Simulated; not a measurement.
# InTlS2, PBE: a self-consistent calculation at fixed positions

Program: an electronic-structure code (development build), plane waves with its own PAW datasets. The cell is strained, with displaced atoms. It was generated, and needn't be a real material.

## Input

Lengths are in Å, energies in eV and positions fractional. Keys for the starting density, mixing and convergence are left out.

```yaml
crystal:
  lattice:
    - [-0.020386, -2.021255, 3.348943]
    - [1.00078, -1.780754, -3.358508]
    - [7.740336, -0.075086, -0.093405]
  atoms:
    - { symbol: In, position: [0.478385, 0.985659, 0.479328] }
    - { symbol: Tl, position: [0.993362, 0.994649, 0.989438] }
    - { symbol: S, position: [0.763212, 0.531547, 0.684084] }
    - { symbol: S, position: [0.214884, 0.462848, 0.297564] }
kpoints:
  mp_grid: { grid: [5, 6, 3], shift: [0.0, 0.0, 0.0] }
magnetization:
  spin_polarized: false
scf:
  occupations: { method: fermi_dirac }
  lower_state_search: "off"
hamiltonian:
  pseudopotentials: { kind: paw }
  xc: pbe
basis:
  ecutwfc: 420
```

## Result

- Free energy: -18848.1770 eV per cell, -4712.0443 eV per atom (its zero depends on the PAW datasets)
- Energy extrapolated to zero smearing: -18848.1767 eV per cell
- Valence electrons: 38
- k-points at the start of the run: 46
- Spin: not polarised

Electrons near each atom are the smooth valence density's integral over a sphere (radii in Å: In 1.40, Tl 1.40, S 1.32). The spheres may overlap, only waves up to 11 Å⁻¹ are summed, and the values aren't ionic charges.

| Atom | Electrons |
|---|---|
| In 1 | 11.35 |
| Tl 2 | 11.16 |
| S 3 | 5.25 |
| S 4 | 5.31 |

Long-wave Fourier components of the smooth valence density, as the integral over the cell of the density times exp(-iG·r), in electrons:

| h k l | d, Å | Re | Im |
|---|---|---|---|
| 0 0 1 | 7.373 | -3.76 | -0.93 |
| 0 0 2 | 3.687 | 11.4 | 2.70 |
| 0 1 1 | 3.373 | 0.58 | -0.94 |
| 1 0 0 | 3.353 | 0.55 | -0.72 |
| 1 -1 0 | 3.347 | -0.07 | -0.28 |
| 1 -1 -1 | 3.259 | 9.70 | -1.07 |
| 0 1 0 | 3.245 | 9.57 | 0.88 |
| 1 0 1 | 3.239 | 9.30 | 2.16 |
| 0 1 2 | 2.916 | 17.9 | 4.20 |
| 1 0 -1 | 2.895 | 18.3 | -0.07 |
| 1 -1 1 | 2.873 | 18.1 | 2.24 |
| 1 -1 -2 | 2.713 | 2.06 | 0.53 |
| 1 0 2 | 2.687 | 1.97 | -1.15 |
| 0 1 -1 | 2.684 | 1.62 | -0.03 |

This state isn't known to be the ground state.
